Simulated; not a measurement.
# Tl3Er3Pd3, a composed functional: a self-consistent calculation at fixed positions

Program: an electronic-structure code (development build), plane waves with its own PAW datasets. The cell is strained, with displaced atoms. It was generated, and needn't be a real material.

## Input

Lengths are in Å, energies in eV and positions fractional. Keys for the starting density, mixing and convergence are left out.

```yaml
crystal:
  lattice:
    - [7.71176, -0.18204, 0.00437]
    - [-4.013531, 6.801403, -0.088508]
    - [0.002095, -0.047786, 3.678892]
  atoms:
    - { symbol: Tl, position: [0.251062, 0.003085, 0.038498] }
    - { symbol: Tl, position: [0.762574, 0.749318, 0.993712] }
    - { symbol: Tl, position: [0.990898, 0.253017, 0.006664] }
    - { symbol: Er, position: [0.575758, 0.99155, 0.48652] }
    - { symbol: Er, position: [0.404659, 0.40914, 0.522596] }
    - { symbol: Er, position: [0.990772, 0.579733, 0.513159] }
    - { symbol: Pd, position: [0.329674, 0.662151, 0.006082] }
    - { symbol: Pd, position: [0.675841, 0.345425, 0.994105] }
    - { symbol: Pd, position: [0.005274, 0.995236, 0.518484] }
kpoints:
  mp_grid: { grid: [3, 3, 5], shift: [0.5, 0.5, 0.5] }
magnetization:
  spin_polarized: false
scf:
  occupations: { method: fermi_dirac }
  lower_state_search: standard
hamiltonian:
  pseudopotentials: { kind: paw }
  xc: { exchange: r2scan, correlation: pbe }
basis:
  ecutwfc: 500
```

## Result

- Free energy: -91615.4381 eV per cell, -10179.4931 eV per atom (its zero depends on the PAW datasets)
- Energy extrapolated to zero smearing: -91614.8566 eV per cell
- Valence electrons: 159
- k-points at the start of the run: 23
- Spin: not polarised

Electrons near each atom are the smooth valence density's integral over a sphere (radii in Å: Tl 1.40, Er 1.40, Pd 1.40). The spheres may overlap, only waves up to 11 Å⁻¹ are summed, and the values aren't ionic charges.

| Atom | Electrons |
|---|---|
| Tl 1 | 11.53 |
| Tl 2 | 11.52 |
| Tl 3 | 11.48 |
| Er 4 | 19.97 |
| Er 5 | 19.98 |
| Er 6 | 20.03 |
| Pd 7 | 17.40 |
| Pd 8 | 17.42 |
| Pd 9 | 17.62 |

Long-wave Fourier components of the smooth valence density, as its integral over the cell times exp(-iG·r), in electrons:

| h k l | d, Å | Re | Im |
|---|---|---|---|
| 1 -1 0 | 6.821 | -3.31 | -2.07 |
| 0 1 0 | 6.703 | -4.76 | 0.57 |
| 1 0 0 | 6.549 | -1.02 | -0.62 |
| 1 -2 0 | 3.947 | 12.1 | 13.7 |
| 2 -1 0 | 3.853 | 14.6 | -18.0 |
| 1 1 0 | 3.789 | 8.77 | 11.4 |
| 0 0 1 | 3.678 | -10.1 | 1.78 |
| 2 -2 0 | 3.410 | 21.7 | -3.15 |
| 0 2 0 | 3.352 | 24.9 | 3.85 |
| 2 0 0 | 3.274 | 20.4 | 5.41 |
| 0 1 -1 | 3.260 | -8.66 | 4.47 |
| 1 -1 1 | 3.256 | -5.92 | 4.22 |
| 1 0 -1 | 3.224 | -3.94 | 0.10 |
| 1 -1 -1 | 3.219 | -7.29 | -3.70 |

This state isn't known to be the ground state.
